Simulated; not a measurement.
# Br8Pa2, PBE: a self-consistent calculation at fixed positions

Program: an electronic-structure code (development build), plane waves with its own PAW datasets. The cell matches entry 1527192 of the Crystallography Open Database, at 1.019 times its volume per atom.

## Input

Lengths are in Å, energies in eV and positions fractional. Keys for the starting density, mixing and convergence are left out.

```yaml
crystal:
  lattice:
    - [-4.439932, 4.439932, 4.003688]
    - [4.439932, -4.439932, 4.003688]
    - [4.439932, 4.439932, -4.003688]
  atoms:
    - { symbol: Br, position: [0.361, 0.804, 0.557] }
    - { symbol: Br, position: [0.804, 0.747, 0.443] }
    - { symbol: Br, position: [0.747, 0.804, 0.943] }
    - { symbol: Br, position: [0.804, 0.361, 0.057] }
    - { symbol: Br, position: [0.639, 0.196, 0.443] }
    - { symbol: Br, position: [0.196, 0.639, 0.943] }
    - { symbol: Br, position: [0.253, 0.196, 0.057] }
    - { symbol: Br, position: [0.196, 0.253, 0.557] }
    - { symbol: Pa, position: [0.125, 0.875, 0.25] }
    - { symbol: Pa, position: [0.875, 0.125, 0.75] }
kpoints:
  mp_grid: { grid: [3, 3, 3], shift: [0.5, 0.5, 0.5] }
magnetization:
  spin_polarized: false
scf:
  occupations: { method: fermi_dirac, width: 0.071 }
  lower_state_search: "off"
hamiltonian:
  pseudopotentials: { kind: paw }
  xc: pbe
basis:
  ecutwfc: 420
```

## Result

- Free energy: -49575.1327 eV per cell, -4957.5133 eV per atom (its zero depends on the PAW datasets)
- Energy extrapolated to zero smearing: -49574.9372 eV per cell
- Valence electrons: 82
- k-points at the start of the run: 6
- Spin: not polarised

Electrons near each atom are the smooth valence density's integral over a sphere (radii in Å: Br 1.40, Pa 1.40). The spheres may overlap, only waves up to 11 Å⁻¹ are summed, and the values aren't ionic charges.

| Atom | Electrons |
|---|---|
| Br 1 | 6.13 |
| Br 2 | 6.13 |
| Br 3 | 6.13 |
| Br 4 | 6.13 |
| Br 5 | 6.13 |
| Br 6 | 6.13 |
| Br 7 | 6.13 |
| Br 8 | 6.13 |
| Pa 9 | 9.65 |
| Pa 10 | 9.65 |

Long-wave Fourier components of the smooth valence density, as its integral over the cell times exp(-iG·r), in electrons:

| h k l | d, Å | Re | Im |
|---|---|---|---|
| 0 1 0 | 5.947 | 13.5 | 0.00 |
| 0 1 -1 | 5.947 | -13.5 | 0.00 |
| 1 0 0 | 5.947 | 13.5 | 0.00 |
| 1 0 -1 | 5.947 | 13.5 | 0.00 |
| 1 -1 1 | 4.440 | -19.8 | 0.00 |
| 1 -1 -1 | 4.440 | 19.8 | 0.00 |
| 0 1 1 | 3.558 | -0.11 | 0.00 |
| 0 1 -2 | 3.558 | 0.11 | 0.00 |
| 1 0 1 | 3.558 | 0.11 | 0.00 |
| 1 0 -2 | 3.558 | 0.11 | 0.00 |
| 1 -2 0 | 3.558 | 0.11 | 0.00 |
| 1 -2 1 | 3.558 | 0.11 | 0.00 |
| 2 -1 0 | 3.558 | 0.11 | 0.00 |
| 2 -1 -1 | 3.558 | -0.11 | 0.00 |

This state isn't known to be the ground state.
